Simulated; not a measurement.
# Sr2O6Al2, a composed functional: a self-consistent calculation at fixed positions

Program: an electronic-structure code (development build), plane waves with its own PAW datasets. The cell is a known structure type with other elements put in, at an estimated volume. It was generated, and needn't be a real material.

## Input

Lengths are in Å, energies in eV and positions fractional. Keys for the starting density, mixing and convergence are left out.

```yaml
crystal:
  lattice:
    - [2.6882, 4.656094, 0.0]
    - [-2.6882, 4.656094, 0.0]
    - [0.0, -3.104062, 4.46523]
  atoms:
    - { symbol: Sr, position: [0.0, 0.0, 0.0] }
    - { symbol: Sr, position: [0.5, 0.5, 0.5] }
    - { symbol: O, position: [0.4907, 0.4354, 0.8743] }
    - { symbol: O, position: [0.9482, 0.4907, 0.8743] }
    - { symbol: O, position: [0.4354, 0.9482, 0.8743] }
    - { symbol: O, position: [0.4482, 0.9354, 0.3743] }
    - { symbol: O, position: [0.9354, 0.9907, 0.3743] }
    - { symbol: O, position: [0.9907, 0.4482, 0.3743] }
    - { symbol: Al, position: [0.2222, 0.2222, 0.6666] }
    - { symbol: Al, position: [0.7222, 0.7222, 0.1666] }
kpoints:
  mp_grid: { grid: [3, 3, 2], shift: [0, 0, 0] }
magnetization:
  spin_polarized: false
scf:
  occupations: { method: fermi_dirac }
hamiltonian:
  pseudopotentials: { kind: paw }
  xc:
    exchange: hjs_pbesol
    correlation: pbesol
    exx: { coeff: 0.19, omega: 0.254 }
basis:
  ecutwfc: 420
```

## Result

The hybrid ran on the mesh above. Its free energy and density were then corrected to a 4×4×4 mesh, by adding the change that a PBEsol run showed between the two meshes.

- Free energy: -11447.8125 eV per cell, -1144.7812 eV per atom (its zero depends on the PAW datasets)
- Valence electrons: 62
- k-points at the start of the run: 8
- Spin: not polarised

Electrons near each atom are the smooth valence density's integral over a sphere (radii in Å: Sr 1.40, O 0.95, Al 1.40). The spheres may overlap, only waves up to 11 Å⁻¹ are summed, and the values aren't ionic charges.

| Atom | Electrons |
|---|---|
| Sr 1 | 8.35 |
| Sr 2 | 8.35 |
| O 3 | 5.73 |
| O 4 | 5.72 |
| O 5 | 5.72 |
| O 6 | 5.72 |
| O 7 | 5.73 |
| O 8 | 5.72 |
| Al 9 | 3.75 |
| Al 10 | 3.75 |

Long-wave Fourier components of the smooth valence density, as its integral over the cell times exp(-iG·r), in electrons:

| h k l | d, Å | Re | Im |
|---|---|---|---|
| 0 1 -1 | 3.823 | 2.27 | 6.72 |
| 1 1 0 | 3.823 | 2.29 | -6.72 |
| 1 0 -1 | 3.823 | 2.27 | 6.72 |
| 0 1 1 | 2.719 | 3.75 | -6.29 |
| 1 1 -2 | 2.719 | 3.75 | 6.29 |
| 1 0 1 | 2.719 | 3.75 | -6.29 |
| 1 2 -1 | 2.688 | 0.08 | 0.00 |
| 1 -1 0 | 2.688 | 0.09 | 0.00 |
| 2 1 -1 | 2.688 | 0.08 | 0.00 |
| 1 2 0 | 2.303 | 3.50 | -3.50 |
| 1 2 -2 | 2.303 | -3.51 | -3.50 |
| 1 -1 1 | 2.303 | 3.51 | -3.50 |
| 1 -1 -1 | 2.303 | -3.51 | -3.50 |
| 2 1 0 | 2.303 | -3.50 | 3.50 |

This state isn't known to be the ground state.
